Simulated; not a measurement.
# Rh3V, PBE: a self-consistent calculation at fixed positions

Program: an electronic-structure code (development build), plane waves with its own PAW datasets. The cell is a crystal's, with a point defect. It was generated, and needn't be a real material.

## Input

Lengths are in Å, energies in eV and positions fractional. Keys for the starting density, mixing and convergence are left out.

```yaml
crystal:
  lattice:
    - [3.823216, -0.037337, 0.084398]
    - [-0.037337, 3.857749, 0.076945]
    - [0.084398, 0.076945, 3.947826]
  atoms:
    - { symbol: Rh, position: [0.951352, 0.994149, 0.006694] }
    - { symbol: Rh, position: [0.028996, 0.501759, 0.528822] }
    - { symbol: Rh, position: [0.478386, 0.982867, 0.484826] }
    - { symbol: V, position: [0.500032, 0.49848, 0.979087] }
kpoints:
  mp_grid: { grid: [5, 5, 5], shift: [0.0, 0.0, 0.5] }
magnetization:
  spin_polarized: false
scf:
  occupations: { method: fermi_dirac }
  lower_state_search: "off"
hamiltonian:
  pseudopotentials: { kind: paw }
  xc: pbe
basis:
  ecutwfc: 420
```

## Result

- Free energy: -22122.1420 eV per cell, -5530.5355 eV per atom (its zero depends on the PAW datasets)
- Energy extrapolated to zero smearing: -22122.0868 eV per cell
- Valence electrons: 64
- k-points at the start of the run: 63
- Spin: not polarised

Electrons near each atom are the smooth valence density's integral over a sphere (radii in Å: Rh 1.40, V 1.40). The spheres may overlap, only waves up to 11 Å⁻¹ are summed, and the values aren't ionic charges.

| Atom | Electrons |
|---|---|
| Rh 1 | 16.36 |
| Rh 2 | 16.38 |
| Rh 3 | 16.38 |
| V 4 | 12.23 |

Long-wave Fourier components of the smooth valence density, as the integral over the cell of the density times exp(-iG·r), in electrons:

| h k l | d, Å | Re | Im |
|---|---|---|---|
| 0 0 1 | 3.943 | -2.88 | 1.86 |
| 0 1 0 | 3.855 | 2.93 | 1.88 |
| 1 0 0 | 3.820 | 2.31 | -0.18 |
| 0 1 1 | 2.813 | 2.30 | -5.15 |
| 1 0 1 | 2.806 | 2.31 | 7.50 |
| 1 -1 0 | 2.742 | -2.33 | 3.96 |
| 0 1 -1 | 2.703 | 1.97 | 3.24 |
| 1 1 0 | 2.686 | -2.17 | 2.84 |
| 1 0 -1 | 2.685 | 1.55 | 4.72 |
| 1 1 1 | 2.283 | 29.0 | 3.01 |
| 1 -1 1 | 2.254 | 29.2 | 0.81 |
| 1 -1 -1 | 2.248 | 29.4 | 1.04 |
| 1 1 -1 | 2.161 | 27.7 | 3.04 |
| 0 0 2 | 1.971 | 24.2 | -0.17 |

This state isn't known to be the ground state.
